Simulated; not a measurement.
# Se4Ti4O12, PBE +U: a self-consistent calculation at fixed positions

Program: an electronic-structure code (development build), plane waves with its own PAW datasets. The cell is a known structure type with other elements put in, at an estimated volume. It was generated, and needn't be a real material.

## Input

Lengths are in Å, energies in eV and positions fractional. Keys for the starting density, mixing and convergence are left out.

```yaml
crystal:
  lattice:
    - [3.18947052, 0.0, 6.03469749]
    - [0.0, 6.38293863, 0.0]
    - [4.5460513, 0.0, -6.03469749]
  atoms:
    - { symbol: Se, position: [0.443685, 0.25, 0.117075] }
    - { symbol: Se, position: [0.943685, 0.25, 0.617075] }
    - { symbol: Se, position: [0.056315, 0.75, 0.382925] }
    - { symbol: Se, position: [0.556315, 0.75, 0.882925] }
    - { symbol: Ti, position: [0.0, 0.0, 0.0] }
    - { symbol: Ti, position: [0.5, 0.0, 0.5] }
    - { symbol: Ti, position: [0.0, 0.5, 0.0] }
    - { symbol: Ti, position: [0.5, 0.5, 0.5] }
    - { symbol: O, position: [0.2926, 0.0407, 0.0053] }
    - { symbol: O, position: [0.7926, 0.0407, 0.5053] }
    - { symbol: O, position: [0.2074, 0.5407, 0.4947] }
    - { symbol: O, position: [0.7074, 0.5407, 0.9947] }
    - { symbol: O, position: [0.2074, 0.9593, 0.4947] }
    - { symbol: O, position: [0.7074, 0.9593, 0.9947] }
    - { symbol: O, position: [0.2926, 0.4593, 0.0053] }
    - { symbol: O, position: [0.7926, 0.4593, 0.5053] }
    - { symbol: O, position: [0.3845, 0.25, 0.3243] }
    - { symbol: O, position: [0.8845, 0.25, 0.8243] }
    - { symbol: O, position: [0.1155, 0.75, 0.1757] }
    - { symbol: O, position: [0.6155, 0.75, 0.6757] }
kpoints:
  mp_grid: { grid: [3, 3, 3], shift: [0.5, 0.0, 0.0] }
magnetization:
  spin_polarized: true
scf:
  occupations: { method: fermi_dirac }
hamiltonian:
  pseudopotentials: { kind: paw }
  xc: pbe
  hubbard:
    projectors: all-electron-ortho-atomic
    sites: [{ species: Ti, l: d, u_eff: 4.33 }]
basis:
  ecutwfc: 420
```

## Result

- Free energy: -38669.0934 eV per cell, -1933.4547 eV per atom (its zero depends on the PAW datasets)
- Energy extrapolated to zero smearing: -38669.0934 eV per cell
- Valence electrons: 184
- k-points at the start of the run: 14 (the crystal's symmetry wasn't imposed)
- Spin: collinear
- Total spin moment of the cell: about 0.0 μB

Electrons near each atom are the smooth valence density's integral over a sphere (radii in Å: Se 1.40, Ti 1.40, O 0.95). The spheres may overlap, only waves up to 11 Å⁻¹ are summed, and the values aren't ionic charges. The spin moments are the program's own, from other spheres that don't overlap.

| Atom | Electrons | Spin moment, μB |
|---|---|---|
| Se 1 | 16.72 | 0.00 |
| Se 2 | 16.72 | 0.00 |
| Se 3 | 16.72 | 0.00 |
| Se 4 | 16.72 | 0.00 |
| Ti 5 | 11.36 | 1.14 |
| Ti 6 | 11.36 | -1.14 |
| Ti 7 | 11.36 | -1.14 |
| Ti 8 | 11.36 | 1.14 |
| O 9 | 5.83 | -0.02 |
| O 10 | 5.83 | 0.02 |
| O 11 | 5.83 | -0.02 |
| O 12 | 5.83 | 0.02 |
| O 13 | 5.83 | 0.02 |
| O 14 | 5.83 | -0.02 |
| O 15 | 5.83 | 0.02 |
| O 16 | 5.83 | -0.02 |
| O 17 | 5.85 | 0.00 |
| O 18 | 5.85 | 0.00 |
| O 19 | 5.85 | 0.00 |
| O 20 | 5.85 | 0.00 |

Long-wave Fourier components of the smooth valence density, as its integral over the cell times exp(-iG·r), in electrons:

| h k l | d, Å | Re | Im |
|---|---|---|---|
| 1 0 -1 | 6.035 | 25.2 | 0.00 |
| 1 1 -1 | 4.385 | -63.4 | 0.00 |
| 1 -1 -1 | 4.385 | 63.4 | 0.00 |
| 1 0 1 | 3.844 | -27.7 | 0.00 |
| 0 0 2 | 3.420 | 63.4 | 0.00 |
| 1 1 1 | 3.293 | 26.0 | 0.00 |
| 1 -1 1 | 3.293 | -26.0 | 0.00 |
| 0 2 0 | 3.192 | 0.28 | 0.00 |
| 2 0 0 | 3.089 | 33.8 | 0.00 |
| 2 0 -2 | 3.017 | -13.4 | 0.00 |
| 0 1 2 | 3.014 | -28.6 | 0.00 |
| 0 1 -2 | 3.014 | 28.6 | 0.00 |
| 1 2 -1 | 2.821 | 23.8 | 0.00 |
| 1 -2 -1 | 2.821 | 23.8 | 0.00 |

This state isn't known to be the ground state.
